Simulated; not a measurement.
# Co12, PBEsol: a self-consistent calculation at fixed positions

Program: an electronic-structure code (development build), plane waves with its own PAW datasets. The cell is a slab in vacuum. It was generated, and needn't be a real material.

## Input

Lengths are in Å, energies in eV and positions fractional. Keys for the starting density, mixing and convergence are left out.

```yaml
crystal:
  lattice:
    - [2.478556, 0.0, 0.0]
    - [-0.025777, -3.992581, 0.0]
    - [0.0, 0.0, 26.539319]
  atoms:
    - { symbol: Co, position: [0.489121, 0.247742, 0.027759] }
    - { symbol: Co, position: [0.019281, 0.256564, 0.106869] }
    - { symbol: Co, position: [0.530846, 0.27179, 0.185447] }
    - { symbol: Co, position: [0.066409, 0.274288, 0.264068] }
    - { symbol: Co, position: [0.563489, 0.280573, 0.346354] }
    - { symbol: Co, position: [0.073192, 0.285353, 0.424084] }
    - { symbol: Co, position: [0.005773, 0.763946, 0.053361] }
    - { symbol: Co, position: [0.533097, 0.752234, 0.134531] }
    - { symbol: Co, position: [0.034351, 0.782241, 0.213646] }
    - { symbol: Co, position: [0.55061, 0.778016, 0.291359] }
    - { symbol: Co, position: [0.078274, 0.783177, 0.370885] }
    - { symbol: Co, position: [0.574659, 0.802491, 0.452585] }
kpoints:
  mp_grid: { grid: [7, 5, 1], shift: [0.5, 0.0, 0.0] }
magnetization:
  spin_polarized: false
scf:
  occupations: { method: fermi_dirac }
  lower_state_search: "off"
hamiltonian:
  pseudopotentials: { kind: paw }
  xc: pbesol
basis:
  ecutwfc: 420
```

## Result

- Free energy: -61109.9656 eV per cell, -5092.4971 eV per atom (its zero depends on the PAW datasets)
- Energy extrapolated to zero smearing: -61109.3683 eV per cell
- Valence electrons: 204
- k-points at the start of the run: 18
- Spin: not polarised

Electrons near each atom are the smooth valence density's integral over a sphere (radii in Å: Co 1.39). The spheres may overlap, only waves up to 11 Å⁻¹ are summed, and the values aren't ionic charges.

| Atom | Electrons |
|---|---|
| Co 1 | 16.73 |
| Co 2 | 17.17 |
| Co 3 | 17.23 |
| Co 4 | 17.19 |
| Co 5 | 17.17 |
| Co 6 | 16.94 |
| Co 7 | 16.93 |
| Co 8 | 17.17 |
| Co 9 | 17.23 |
| Co 10 | 17.19 |
| Co 11 | 17.15 |
| Co 12 | 16.68 |

Long-wave Fourier components of the smooth valence density, as its integral over the cell times exp(-iG·r), in electrons:

| h k l | d, Å | Re | Im |
|---|---|---|---|
| 0 0 1 | 26.539 | 9.29 | -136 |
| 0 0 2 | 13.270 | -10.1 | -1.88 |
| 0 0 3 | 8.846 | 8.30 | -43.8 |
| 0 0 4 | 6.635 | -9.22 | -2.02 |
| 0 0 5 | 5.308 | 9.94 | -26.0 |
| 0 0 6 | 4.423 | -9.75 | -5.75 |
| 0 1 0 | 3.993 | 3.99 | -0.72 |
| 0 1 1 | 3.948 | -1.26 | -10.3 |
| 0 1 -1 | 3.948 | -1.91 | -7.75 |
| 0 1 2 | 3.823 | 1.07 | -0.02 |
| 0 1 -2 | 3.823 | 3.91 | -1.92 |
| 0 0 7 | 3.791 | 8.00 | -17.7 |
| 0 1 3 | 3.639 | -0.48 | -9.96 |
| 0 1 -3 | 3.639 | -0.85 | -7.53 |

This state isn't known to be the ground state.
